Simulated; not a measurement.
# O8TaRb3, a composed functional: a self-consistent calculation at fixed positions

Program: an electronic-structure code (development build), plane waves with its own PAW datasets. The cell matches entry 1539332 of the Crystallography Open Database, at 1.016 times its volume per atom.

## Input

Lengths are in Å, energies in eV and positions fractional. Keys for the starting density, mixing and convergence are left out.

```yaml
crystal:
  lattice:
    - [-3.54900853, 3.54900853, 4.05672788]
    - [3.54900853, -3.54900853, 4.05672788]
    - [3.54900853, 3.54900853, -4.05672788]
  atoms:
    - { symbol: O, position: [0.339, 0.339, 0.272] }
    - { symbol: O, position: [0.661, 0.933, 0.0] }
    - { symbol: O, position: [0.067, 0.067, 0.728] }
    - { symbol: O, position: [0.933, 0.661, 0.0] }
    - { symbol: Ta, position: [0.0, 0.0, 0.0] }
    - { symbol: Rb, position: [0.5, 0.5, 0.0] }
    - { symbol: O, position: [0.272, 0.272, 0.428] }
    - { symbol: O, position: [0.728, 0.156, 0.0] }
    - { symbol: O, position: [0.844, 0.844, 0.572] }
    - { symbol: O, position: [0.156, 0.728, 0.0] }
    - { symbol: Rb, position: [0.75, 0.25, 0.5] }
    - { symbol: Rb, position: [0.25, 0.75, 0.5] }
kpoints:
  mp_grid: { grid: [4, 4, 4], shift: [0.5, 0.5, 0.5] }
magnetization:
  spin_polarized: false
scf:
  occupations: { method: fermi_dirac, width: 0.0602 }
  lower_state_search: "off"
hamiltonian:
  pseudopotentials: { kind: paw }
  xc:
    exchange: { pbe: { weight: 1.0, kappa: 0.808, mu: 0.1651 } }
    correlation: pbe
basis:
  ecutwfc: 420
```

## Result

- Free energy: -24060.9622 eV per cell, -2005.0802 eV per atom (its zero depends on the PAW datasets)
- Energy extrapolated to zero smearing: -24060.9622 eV per cell
- Valence electrons: 88
- k-points at the start of the run: 11
- Spin: not polarised

Electrons near each atom are the smooth valence density's integral over a sphere (radii in Å: O 0.95, Ta 1.40, Rb 1.40). The spheres may overlap, only waves up to 11 Å⁻¹ are summed, and the values aren't ionic charges.

| Atom | Electrons |
|---|---|
| O 1 | 5.75 |
| O 2 | 5.75 |
| O 3 | 5.75 |
| O 4 | 5.75 |
| Ta 5 | 11.21 |
| Rb 6 | 7.49 |
| O 7 | 5.72 |
| O 8 | 5.72 |
| O 9 | 5.72 |
| O 10 | 5.72 |
| Rb 11 | 7.50 |
| Rb 12 | 7.50 |

Long-wave Fourier components of the smooth valence density, as its integral over the cell times exp(-iG·r), in electrons:

| h k l | d, Å | Re | Im |
|---|---|---|---|
| 0 1 0 | 5.342 | 11.9 | 0.00 |
| 0 1 -1 | 5.342 | 11.9 | 0.00 |
| 1 0 0 | 5.342 | 11.9 | 0.00 |
| 1 0 -1 | 5.342 | 11.9 | 0.00 |
| 0 0 1 | 5.019 | 13.5 | 0.00 |
| 1 -1 0 | 5.019 | 13.5 | 0.00 |
| 1 1 -1 | 4.057 | 0.95 | 0.00 |
| 1 -1 1 | 3.549 | 2.80 | 0.00 |
| 1 -1 -1 | 3.549 | 2.80 | 0.00 |
| 0 2 -1 | 3.155 | 14.2 | -16.9 |
| 1 1 0 | 3.155 | 14.2 | 16.9 |
| 1 1 -2 | 3.155 | 14.2 | 16.9 |
| 2 0 -1 | 3.155 | 14.2 | -16.9 |
| 0 1 1 | 2.956 | -1.43 | 14.9 |

This state isn't known to be the ground state.
